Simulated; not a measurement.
# Hg3Sr3O6, a composed functional: a self-consistent calculation at fixed positions

Program: an electronic-structure code (development build), plane waves with its own PAW datasets. The cell is strained, with displaced atoms. It was generated, and needn't be a real material.

## Input

Lengths are in Å, energies in eV and positions fractional. Keys for the starting density, mixing and convergence are left out.

```yaml
crystal:
  lattice:
    - [3.757472, 0.007834, -0.009948]
    - [-1.871952, 3.247793, 0.00101]
    - [-0.049286, -0.022679, 18.52434]
  atoms:
    - { symbol: Hg, position: [0.388636, 0.006233, 0.668266] }
    - { symbol: Hg, position: [0.001812, 0.375592, 0.335219] }
    - { symbol: Hg, position: [0.617628, 0.617276, 0.00416] }
    - { symbol: Sr, position: [0.36227, 0.006371, 0.168076] }
    - { symbol: Sr, position: [0.051506, 0.413434, 0.832689] }
    - { symbol: Sr, position: [0.647383, 0.621396, 0.503605] }
    - { symbol: O, position: [0.609476, 0.602115, 0.114542] }
    - { symbol: O, position: [0.381038, 0.043851, 0.765974] }
    - { symbol: O, position: [0.000155, 0.368529, 0.433586] }
    - { symbol: O, position: [0.600935, 0.610366, 0.903727] }
    - { symbol: O, position: [0.000476, 0.366235, 0.226432] }
    - { symbol: O, position: [0.347427, 0.98657, 0.561702] }
kpoints:
  mp_grid: { grid: [6, 6, 1], shift: [0.0, 0.0, 0.0] }
magnetization:
  spin_polarized: false
scf:
  occupations: { method: fermi_dirac, width: 0.0141 }
  lower_state_search: "off"
hamiltonian:
  pseudopotentials: { kind: paw }
  xc: { exchange: rpbe, correlation: vwn5 }
basis:
  ecutwfc: 420
```

## Result

- Free energy: -56020.7963 eV per cell, -4668.3997 eV per atom (its zero depends on the PAW datasets)
- Energy extrapolated to zero smearing: -56020.7963 eV per cell
- Valence electrons: 126
- k-points at the start of the run: 20
- Spin: not polarised

Electrons near each atom are the smooth valence density's integral over a sphere (radii in Å: Hg 1.40, Sr 1.40, O 0.95). The spheres may overlap, only waves up to 11 Å⁻¹ are summed, and the values aren't ionic charges.

| Atom | Electrons |
|---|---|
| Hg 1 | 19.13 |
| Hg 2 | 19.06 |
| Hg 3 | 18.96 |
| Sr 4 | 8.32 |
| Sr 5 | 8.20 |
| Sr 6 | 8.20 |
| O 7 | 5.71 |
| O 8 | 5.83 |
| O 9 | 5.82 |
| O 10 | 5.80 |
| O 11 | 5.71 |
| O 12 | 5.73 |

Long-wave Fourier components of the smooth valence density, as the integral over the cell of the density times exp(-iG·r), in electrons:

| h k l | d, Å | Re | Im |
|---|---|---|---|
| 0 0 1 | 18.524 | -0.25 | -0.84 |
| 0 0 2 | 9.262 | -0.58 | -1.61 |
| 0 0 3 | 6.175 | 15.7 | -1.51 |
| 0 0 4 | 4.631 | -0.13 | 1.61 |
| 0 0 5 | 3.705 | 0.98 | 3.38 |
| 1 0 0 | 3.259 | -12.5 | -2.53 |
| 0 1 0 | 3.252 | -13.5 | -2.32 |
| 1 -1 0 | 3.248 | -9.73 | -1.08 |
| 1 0 -1 | 3.213 | -25.5 | 37.9 |
| 1 0 1 | 3.207 | -4.62 | -9.57 |
| 0 1 -1 | 3.204 | -5.84 | -6.95 |
| 0 1 1 | 3.201 | -23.6 | 38.3 |
| 1 -1 -1 | 3.201 | 7.98 | 1.14 |
| 1 -1 1 | 3.197 | 45.8 | 0.18 |

This state isn't known to be the ground state.
